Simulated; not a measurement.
# Cu4Np4Se8, PBE: a self-consistent calculation at fixed positions

Program: an electronic-structure code (development build), plane waves with its own PAW datasets. The cell matches entry 2221217 of the Crystallography Open Database, at 1.035 times its volume per atom.

## Input

Lengths are in Å, energies in eV and positions fractional. Keys for the starting density, mixing and convergence are left out.

```yaml
crystal:
  lattice:
    - [6.75716, 0.0, 0.0]
    - [0.0, 7.524771, 0.0]
    - [-0.895559, 0.0, 7.133115]
  atoms:
    - { symbol: Cu, position: [0.07, 0.66155, 0.04945] }
    - { symbol: Cu, position: [0.93, 0.16155, 0.45055] }
    - { symbol: Cu, position: [0.93, 0.33845, 0.95055] }
    - { symbol: Cu, position: [0.07, 0.83845, 0.54945] }
    - { symbol: Np, position: [0.30684, 0.04823, 0.19759] }
    - { symbol: Np, position: [0.69316, 0.54823, 0.30241] }
    - { symbol: Np, position: [0.69316, 0.95177, 0.80241] }
    - { symbol: Np, position: [0.30684, 0.45177, 0.69759] }
    - { symbol: Se, position: [0.09977, 0.39107, 0.28075] }
    - { symbol: Se, position: [0.90023, 0.89107, 0.21925] }
    - { symbol: Se, position: [0.90023, 0.60893, 0.71925] }
    - { symbol: Se, position: [0.09977, 0.10893, 0.78075] }
    - { symbol: Se, position: [0.58173, 0.27585, 0.00026] }
    - { symbol: Se, position: [0.41827, 0.77585, 0.49974] }
    - { symbol: Se, position: [0.41827, 0.72415, 0.99974] }
    - { symbol: Se, position: [0.58173, 0.22415, 0.50026] }
kpoints:
  mp_grid: { grid: [3, 3, 3], shift: [0.5, 0.5, 0.5] }
magnetization:
  spin_polarized: false
scf:
  occupations: { method: fermi_dirac }
  lower_state_search: "off"
hamiltonian:
  pseudopotentials: { kind: paw }
  xc: pbe
basis:
  ecutwfc: 420
```

## Result

- Free energy: -128519.0619 eV per cell, -8032.4414 eV per atom (its zero depends on the PAW datasets)
- Energy extrapolated to zero smearing: -128517.8885 eV per cell
- Valence electrons: 264
- k-points at the start of the run: 10
- Spin: not polarised

Electrons near each atom are the smooth valence density's integral over a sphere (radii in Å: Cu 1.40, Np 1.40, Se 1.40). The spheres may overlap, only waves up to 11 Å⁻¹ are summed, and the values aren't ionic charges.

| Atom | Electrons |
|---|---|
| Cu 1 | 18.52 |
| Cu 2 | 18.52 |
| Cu 3 | 18.52 |
| Cu 4 | 18.52 |
| Np 5 | 11.98 |
| Np 6 | 11.98 |
| Np 7 | 11.98 |
| Np 8 | 11.98 |
| Se 9 | 15.11 |
| Se 10 | 15.11 |
| Se 11 | 15.11 |
| Se 12 | 15.11 |
| Se 13 | 15.14 |
| Se 14 | 15.14 |
| Se 15 | 15.14 |
| Se 16 | 15.14 |

Long-wave Fourier components of the smooth valence density, as the integral over the cell of the density times exp(-iG·r), in electrons:

| h k l | d, Å | Re | Im |
|---|---|---|---|
| 1 0 0 | 6.705 | 43.7 | 0.00 |
| 0 1 1 | 5.177 | -21.7 | 0.00 |
| 0 1 -1 | 5.177 | -21.7 | 0.00 |
| 1 1 0 | 5.006 | 19.1 | 0.00 |
| 1 -1 0 | 5.006 | -19.1 | 0.00 |
| 1 1 -1 | 4.289 | -15.8 | 0.00 |
| 1 -1 -1 | 4.289 | -15.8 | 0.00 |
| 1 1 1 | 3.929 | -23.1 | 0.00 |
| 1 -1 1 | 3.929 | -23.1 | 0.00 |
| 0 2 0 | 3.762 | -37.2 | 0.00 |
| 0 0 2 | 3.567 | 28.8 | 0.00 |
| 2 0 0 | 3.352 | 54.8 | 0.00 |
| 0 2 1 | 3.328 | 11.9 | 0.00 |
| 0 2 -1 | 3.328 | -11.9 | 0.00 |

This state isn't known to be the ground state.
